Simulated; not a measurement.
# La3, PBE: a self-consistent calculation at fixed positions

Program: an electronic-structure code (development build), plane waves with its own PAW datasets. The cell is a crystal's, with a point defect. It was generated, and needn't be a real material.

## Input

Lengths are in Å, energies in eV and positions fractional. Keys for the starting density, mixing and convergence are left out.

```yaml
crystal:
  lattice:
    - [-5.210665, 0.001086, -0.003313]
    - [0.003313, -0.005536, 5.202893]
    - [2.605903, 5.190941, 2.597567]
  atoms:
    - { symbol: La, position: [0.015974, 0.00711, 0.006192] }
    - { symbol: La, position: [0.509856, 0.483415, 0.00921] }
    - { symbol: La, position: [0.737041, 0.765454, 0.490488] }
kpoints:
  mp_grid: { grid: [4, 4, 4], shift: [0.5, 0.5, 0.0] }
magnetization:
  spin_polarized: false
scf:
  occupations: { method: fermi_dirac, width: 0.1313 }
  lower_state_search: "off"
hamiltonian:
  pseudopotentials: { kind: paw }
  xc: pbe
basis:
  ecutwfc: 420
```

## Result

- Free energy: -18748.6164 eV per cell, -6249.5388 eV per atom (its zero depends on the PAW datasets)
- Energy extrapolated to zero smearing: -18748.4132 eV per cell
- Valence electrons: 33
- k-points at the start of the run: 32
- Spin: not polarised

Electrons near each atom are the smooth valence density's integral over a sphere (radii in Å: La 1.40). The spheres may overlap, only waves up to 11 Å⁻¹ are summed, and the values aren't ionic charges.

| Atom | Electrons |
|---|---|
| La 1 | 8.24 |
| La 2 | 8.24 |
| La 3 | 8.25 |

Long-wave Fourier components of the smooth valence density, as its integral over the cell times exp(-iG·r), in electrons:

| h k l | d, Å | Re | Im |
|---|---|---|---|
| 0 0 1 | 5.194 | 7.48 | -1.19 |
| 1 0 0 | 4.658 | -0.60 | 6.51 |
| 1 0 -1 | 4.657 | 0.14 | -7.20 |
| 0 1 0 | 4.656 | 0.71 | 5.73 |
| 0 1 1 | 4.648 | -0.27 | -7.68 |
| 1 -1 -1 | 3.684 | 5.16 | -1.29 |
| 1 1 0 | 3.679 | 5.07 | -0.45 |
| 1 -1 0 | 3.007 | 11.8 | -0.18 |
| 1 1 -1 | 3.004 | 11.8 | -0.33 |
| 1 -1 -2 | 3.002 | 11.9 | 0.12 |
| 1 1 1 | 3.001 | 11.8 | -0.61 |
| 0 1 -1 | 2.886 | -0.50 | -4.04 |
| 1 0 1 | 2.885 | 0.48 | -3.51 |
| 1 0 -2 | 2.884 | 0.17 | 3.21 |

This state isn't known to be the ground state.
